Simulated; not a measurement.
# O4Cl2Cd2Sb2, r2SCAN: a self-consistent calculation at fixed positions

Program: an electronic-structure code (development build), plane waves with its own PAW datasets. The cell is a known structure type with other elements put in, then strained and with its atoms displaced. It was generated, and needn't be a real material.

## Input

Lengths are in Å, energies in eV and positions fractional. Keys for the starting density, mixing and convergence are left out.

```yaml
crystal:
  lattice:
    - [7.319398, 0.001091, -0.016558]
    - [0.000595, 4.051591, 0.008364]
    - [-1.181177, 0.011822, 5.749936]
  atoms:
    - { symbol: O, position: [0.845194, 0.250337, 0.514684] }
    - { symbol: O, position: [0.134883, 0.7329, 0.472558] }
    - { symbol: O, position: [0.396655, 0.276563, 0.552657] }
    - { symbol: O, position: [0.58314, 0.700179, 0.412369] }
    - { symbol: Cl, position: [0.817664, 0.778476, 0.023363] }
    - { symbol: Cl, position: [0.193126, 0.253976, 0.948624] }
    - { symbol: Cd, position: [0.88684, 0.744817, 0.615688] }
    - { symbol: Cd, position: [0.106553, 0.281306, 0.337344] }
    - { symbol: Sb, position: [0.577561, 0.253788, 0.271811] }
    - { symbol: Sb, position: [0.381216, 0.707558, 0.671808] }
kpoints:
  mp_grid: { grid: [3, 5, 3], shift: [0.5, 0.5, 0.5] }
magnetization:
  spin_polarized: false
scf:
  occupations: { method: cold, width: 0.1179 }
  lower_state_search: "off"
hamiltonian:
  pseudopotentials: { kind: paw }
  xc: r2scan
basis:
  ecutwfc: 500
```

## Result

- Free energy: -33977.5127 eV per cell, -3397.7513 eV per atom (its zero depends on the PAW datasets)
- Energy extrapolated to zero smearing: -33977.5127 eV per cell
- Valence electrons: 108
- k-points at the start of the run: 23
- Spin: not polarised

Electrons near each atom are the smooth valence density's integral over a sphere (radii in Å: O 0.95, Cl 1.28, Cd 1.40, Sb 1.40). The spheres may overlap, only waves up to 11 Å⁻¹ are summed, and the values aren't ionic charges.

| Atom | Electrons |
|---|---|
| O 1 | 5.70 |
| O 2 | 5.84 |
| O 3 | 5.81 |
| O 4 | 5.74 |
| Cl 5 | 6.24 |
| Cl 6 | 6.27 |
| Cd 7 | 18.90 |
| Cd 8 | 18.89 |
| Sb 9 | 13.00 |
| Sb 10 | 13.39 |

Long-wave Fourier components of the smooth valence density, as its integral over the cell times exp(-iG·r), in electrons:

| h k l | d, Å | Re | Im |
|---|---|---|---|
| 1 0 0 | 7.166 | 9.16 | -2.44 |
| 0 0 1 | 5.747 | -39.6 | -5.15 |
| 1 0 -1 | 5.008 | -5.46 | -0.21 |
| 1 0 1 | 4.095 | -5.90 | 1.23 |
| 0 1 0 | 4.052 | -8.85 | -0.32 |
| 2 0 0 | 3.583 | 7.27 | 2.60 |
| 1 1 0 | 3.529 | -11.6 | 6.07 |
| 1 -1 0 | 3.525 | 14.2 | 2.02 |
| 2 0 -1 | 3.363 | 30.5 | 0.69 |
| 0 1 1 | 3.318 | -25.7 | -5.00 |
| 0 1 -1 | 3.305 | 37.9 | -6.15 |
| 1 -1 -1 | 3.154 | -2.91 | -1.07 |
| 1 1 -1 | 3.146 | 2.20 | -5.72 |
| 1 1 1 | 2.885 | -5.96 | 2.40 |

This state isn't known to be the ground state.
